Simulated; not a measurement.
# Ga6Cl, r2SCAN: a self-consistent calculation at fixed positions

Program: an electronic-structure code (development build), plane waves with its own PAW datasets. The cell is a known structure type with other elements put in, then strained and with its atoms displaced. It was generated, and needn't be a real material.

## Input

Lengths are in Å, energies in eV and positions fractional. Keys for the starting density, mixing and convergence are left out.

```yaml
crystal:
  lattice:
    - [5.35099, 0.132998, 0.027874]
    - [0.132998, 5.387992, 0.026719]
    - [0.027874, 0.026719, 5.462982]
  atoms:
    - { symbol: Ga, position: [0.21346, 0.486231, 0.534015] }
    - { symbol: Ga, position: [0.523201, 0.1725, 0.469513] }
    - { symbol: Ga, position: [0.80301, 0.531521, 0.506217] }
    - { symbol: Ga, position: [0.483385, 0.824371, 0.492004] }
    - { symbol: Ga, position: [0.473735, 0.514732, 0.150555] }
    - { symbol: Ga, position: [0.487039, 0.527902, 0.794704] }
    - { symbol: Cl, position: [0.998639, 0.001087, 0.984773] }
kpoints:
  mp_grid: { grid: [4, 4, 4], shift: [0.0, 0.5, 0.5] }
magnetization:
  spin_polarized: false
scf:
  occupations: { method: fermi_dirac, width: 0.027 }
  lower_state_search: "off"
hamiltonian:
  pseudopotentials: { kind: paw }
  xc: r2scan
basis:
  ecutwfc: 500
```

## Result

- Free energy: -23818.2533 eV per cell, -3402.6076 eV per atom (its zero depends on the PAW datasets)
- Energy extrapolated to zero smearing: -23818.2450 eV per cell
- Valence electrons: 85
- k-points at the start of the run: 32
- Spin: not polarised

Electrons near each atom are the smooth valence density's integral over a sphere (radii in Å: Ga 1.40, Cl 1.28). The spheres may overlap, only waves up to 11 Å⁻¹ are summed, and the values aren't ionic charges.

| Atom | Electrons |
|---|---|
| Ga 1 | 12.76 |
| Ga 2 | 12.78 |
| Ga 3 | 12.45 |
| Ga 4 | 13.01 |
| Ga 5 | 12.59 |
| Ga 6 | 13.14 |
| Cl 7 | 6.09 |

Long-wave Fourier components of the smooth valence density, as its integral over the cell times exp(-iG·r), in electrons:

| h k l | d, Å | Re | Im |
|---|---|---|---|
| 0 0 1 | 5.463 | -29.4 | 2.42 |
| 0 1 0 | 5.383 | -28.6 | 4.36 |
| 1 0 0 | 5.346 | -32.9 | -2.62 |
| 1 1 0 | 3.890 | 9.76 | 0.75 |
| 0 1 1 | 3.852 | 4.54 | -5.10 |
| 1 0 1 | 3.840 | 11.9 | 0.39 |
| 0 1 -1 | 3.816 | 8.71 | 4.29 |
| 1 0 -1 | 3.802 | 9.08 | -3.28 |
| 1 -1 0 | 3.703 | 10.0 | 5.60 |
| 1 1 1 | 3.190 | 26.9 | 1.38 |
| 1 1 -1 | 3.148 | 24.6 | -2.13 |
| 1 -1 1 | 3.066 | 21.1 | 4.47 |
| 1 -1 -1 | 3.064 | 27.1 | -0.89 |
| 0 0 2 | 2.731 | 26.1 | -3.11 |

This state isn't known to be the ground state.
